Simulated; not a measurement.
# Se4I4As4, PBE: a self-consistent calculation at fixed positions

Program: an electronic-structure code (development build), plane waves with its own PAW datasets. The cell matches entry 1530126 of the Crystallography Open Database, at 0.992 times its volume per atom.

## Input

Lengths are in Å, energies in eV and positions fractional. Keys for the starting density, mixing and convergence are left out.

```yaml
crystal:
  lattice:
    - [8.813982, 0.0, 0.0]
    - [0.0, 4.177143, 0.0]
    - [-0.657873, 0.0, 9.725106]
  atoms:
    - { symbol: Se, position: [0.097, 0.0389, 0.1814] }
    - { symbol: Se, position: [0.403, 0.5389, 0.3186] }
    - { symbol: Se, position: [0.903, 0.9611, 0.8186] }
    - { symbol: Se, position: [0.597, 0.4611, 0.6814] }
    - { symbol: I, position: [0.2758, 0.4894, 0.9181] }
    - { symbol: I, position: [0.2242, 0.9894, 0.5819] }
    - { symbol: I, position: [0.7242, 0.5106, 0.0819] }
    - { symbol: I, position: [0.7758, 0.0106, 0.4181] }
    - { symbol: As, position: [0.3579, 0.1378, 0.1392] }
    - { symbol: As, position: [0.1421, 0.6378, 0.3608] }
    - { symbol: As, position: [0.6421, 0.8622, 0.8608] }
    - { symbol: As, position: [0.8579, 0.3622, 0.6392] }
kpoints:
  mp_grid: { grid: [2, 4, 2], shift: [0.0, 0.5, 0.0] }
magnetization:
  spin_polarized: false
scf:
  occupations: { method: fermi_dirac }
  lower_state_search: "off"
hamiltonian:
  pseudopotentials: { kind: paw }
  xc: pbe
basis:
  ecutwfc: 420
```

## Result

- Free energy: -71354.2190 eV per cell, -5946.1849 eV per atom (its zero depends on the PAW datasets)
- Energy extrapolated to zero smearing: -71354.2187 eV per cell
- Valence electrons: 192
- k-points at the start of the run: 8
- Spin: not polarised

Electrons near each atom are the smooth valence density's integral over a sphere (radii in Å: Se 1.40, I 1.40, As 1.40). The spheres may overlap, only waves up to 11 Å⁻¹ are summed, and the values aren't ionic charges.

| Atom | Electrons |
|---|---|
| Se 1 | 15.00 |
| Se 2 | 15.00 |
| Se 3 | 15.00 |
| Se 4 | 15.00 |
| I 5 | 15.07 |
| I 6 | 15.07 |
| I 7 | 15.07 |
| I 8 | 15.07 |
| As 9 | 13.89 |
| As 10 | 13.89 |
| As 11 | 13.89 |
| As 12 | 13.89 |

Long-wave Fourier components of the smooth valence density, as the integral over the cell of the density times exp(-iG·r), in electrons:

| h k l | d, Å | Re | Im |
|---|---|---|---|
| 1 0 -1 | 6.753 | 23.3 | 0.00 |
| 1 0 1 | 6.314 | -43.2 | 0.00 |
| 0 0 2 | 4.863 | -15.9 | 0.00 |
| 2 0 0 | 4.397 | -41.4 | 0.00 |
| 0 1 1 | 3.838 | -2.97 | 0.00 |
| 0 1 -1 | 3.838 | -2.97 | 0.00 |
| 1 1 0 | 3.773 | 28.4 | 0.00 |
| 1 -1 0 | 3.773 | 28.4 | 0.00 |
| 1 1 -1 | 3.553 | -29.0 | 0.00 |
| 1 -1 -1 | 3.553 | 29.0 | 0.00 |
| 1 1 1 | 3.484 | -14.7 | 0.00 |
| 1 -1 1 | 3.484 | 14.7 | 0.00 |
| 2 0 -2 | 3.377 | -26.2 | 0.00 |
| 0 1 2 | 3.168 | -36.3 | 0.00 |

This state isn't known to be the ground state.
